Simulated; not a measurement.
# EuF3Rb, PBEsol +U with spin-orbit coupling: a self-consistent calculation at fixed positions

Program: an electronic-structure code (development build), plane waves with its own PAW datasets. The cell is a known structure type with other elements put in, at an estimated volume, with no exact symmetry. It was generated, and needn't be a real material.

## Input

Lengths are in Å, energies in eV and positions fractional. Keys for the starting density, mixing and convergence are left out.

```yaml
crystal:
  lattice:
    - [4.99849203, 0.0, 0.0]
    - [0.0, 4.99849203, 0.0]
    - [0.0, 0.0, 4.99849203]
  atoms:
    - { symbol: Eu, position: [0.988217425, 0.008700385, 0.00582686] }
    - { symbol: F, position: [0.506046976, 0.000403589, 0.988943785] }
    - { symbol: F, position: [0.008784074, 0.496003354, 0.997618129] }
    - { symbol: F, position: [0.985325012, 0.019763053, 0.50822256] }
    - { symbol: Rb, position: [0.498747121, 0.487905816, 0.496798127] }
kpoints:
  mp_grid: { grid: [4, 4, 4], shift: [0.5, 0.5, 0.5] }
magnetization:
  noncollinear: true
  spin_orbit: true
scf:
  occupations: { method: fermi_dirac, width: 0.0537 }
hamiltonian:
  pseudopotentials: { kind: paw_fr }
  xc: pbesol
  hubbard:
    projectors: all-electron-ortho-atomic
    sites: [{ species: Eu, l: f, u_eff: 6.45 }]
basis:
  ecutwfc: 420
```

## Result

- Free energy: -14292.2721 eV per cell, -2858.4544 eV per atom (its zero depends on the PAW datasets)
- Energy extrapolated to zero smearing: -14292.2311 eV per cell
- Valence electrons: 47
- k-points at the start of the run: 32
- Spin: spinor wavefunctions, with every site's spin moment under 0.01 μB

Electrons near each atom are the smooth valence density's integral over a sphere (radii in Å: Eu 1.40, F 0.96, Rb 1.40). The spheres may overlap, only waves up to 11 Å⁻¹ are summed, and the values aren't ionic charges.

| Atom | Electrons |
|---|---|
| Eu 1 | 14.60 |
| F 2 | 6.65 |
| F 3 | 6.65 |
| F 4 | 6.65 |
| Rb 5 | 7.43 |

Eigenvalues of the Hubbard occupation matrices (spin and orbital together):

- Eu 1 4f: 0.00 0.00 0.00 0.00 0.01 0.01 0.31 0.31 1.00 1.00 1.00 1.00 1.00 1.00

Long-wave Fourier components of the smooth valence density, as its integral over the cell times exp(-iG·r), in electrons:

| h k l | d, Å | Re | Im |
|---|---|---|---|
| 0 0 1 | 4.998 | 13.3 | 0.29 |
| 0 1 0 | 4.998 | 13.2 | -2.21 |
| 1 0 0 | 4.998 | 13.2 | 1.42 |
| 0 1 1 | 3.534 | 9.98 | 0.69 |
| 0 1 -1 | 3.534 | 9.95 | 0.02 |
| 1 0 1 | 3.534 | 9.96 | -0.12 |
| 1 0 -1 | 3.534 | 9.98 | 0.52 |
| 1 1 0 | 3.534 | 9.95 | 0.86 |
| 1 -1 0 | 3.534 | 9.74 | 3.05 |
| 1 1 1 | 2.886 | -10.8 | -0.20 |
| 1 1 -1 | 2.886 | -10.8 | 1.01 |
| 1 -1 1 | 2.886 | -10.7 | 0.33 |
| 1 -1 -1 | 2.886 | -10.7 | 1.55 |
| 0 0 2 | 2.499 | 25.9 | -0.17 |

A later search on this cell and these settings reached a state 1483 meV per atom lower, so the state above isn't the ground state.
